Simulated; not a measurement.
# Pd6IAl, PBE: a self-consistent calculation at fixed positions

Program: an electronic-structure code (development build), plane waves with its own PAW datasets. The cell is a crystal's, with a point defect. It was generated, and needn't be a real material.

## Input

Lengths are in Å, energies in eV and positions fractional. Keys for the starting density, mixing and convergence are left out.

```yaml
crystal:
  lattice:
    - [0.107518, 3.770185, 0.037708]
    - [3.747801, 0.107518, 0.044755]
    - [1.819644, 1.847842, -8.950417]
  atoms:
    - { symbol: Pd, position: [0.998363, 0.983331, 0.999154] }
    - { symbol: I, position: [0.192483, 0.181438, 0.634582] }
    - { symbol: Pd, position: [0.819568, 0.825838, 0.364615] }
    - { symbol: Pd, position: [0.595648, 0.077711, 0.822592] }
    - { symbol: Pd, position: [0.106176, 0.578983, 0.811358] }
    - { symbol: Pd, position: [0.408238, 0.90831, 0.177857] }
    - { symbol: Pd, position: [0.915146, 0.417418, 0.179042] }
    - { symbol: Al, position: [0.506121, 0.495262, 0.006091] }
kpoints:
  mp_grid: { grid: [5, 5, 2], shift: [0.0, 0.0, 0.0] }
magnetization:
  spin_polarized: false
scf:
  occupations: { method: fermi_dirac, width: 0.0202 }
  lower_state_search: "off"
hamiltonian:
  pseudopotentials: { kind: paw }
  xc: pbe
basis:
  ecutwfc: 420
```

## Result

- Free energy: -49884.6919 eV per cell, -6235.5865 eV per atom (its zero depends on the PAW datasets)
- Energy extrapolated to zero smearing: -49884.6876 eV per cell
- Valence electrons: 128
- k-points at the start of the run: 26
- Spin: not polarised

Electrons near each atom are the smooth valence density's integral over a sphere (radii in Å: Pd 1.40, I 1.40, Al 1.40). The spheres may overlap, only waves up to 11 Å⁻¹ are summed, and the values aren't ionic charges.

| Atom | Electrons |
|---|---|
| Pd 1 | 18.19 |
| I 2 | 15.41 |
| Pd 3 | 17.34 |
| Pd 4 | 18.00 |
| Pd 5 | 18.01 |
| Pd 6 | 17.87 |
| Pd 7 | 17.88 |
| Al 8 | 3.05 |

Long-wave Fourier components of the smooth valence density, as its integral over the cell times exp(-iG·r), in electrons:

| h k l | d, Å | Re | Im |
|---|---|---|---|
| 0 0 1 | 8.989 | 26.6 | -0.64 |
| 0 0 2 | 4.494 | -25.1 | 0.50 |
| 1 0 0 | 3.699 | 21.9 | 0.11 |
| 0 1 0 | 3.681 | 22.9 | 3.33 |
| 1 0 1 | 3.671 | 22.7 | -2.09 |
| 0 1 1 | 3.647 | 22.7 | -0.17 |
| 1 0 -1 | 3.216 | -11.4 | 0.90 |
| 0 1 -1 | 3.208 | -10.2 | 1.25 |
| 1 0 2 | 3.161 | -11.9 | 1.41 |
| 0 1 2 | 3.142 | -7.51 | 2.52 |
| 0 0 3 | 2.996 | -14.5 | -2.57 |
| 1 1 1 | 2.733 | -12.0 | -0.02 |
| 1 1 0 | 2.638 | -20.4 | 3.37 |
| 1 0 -2 | 2.625 | 26.4 | 0.84 |

This state isn't known to be the ground state.
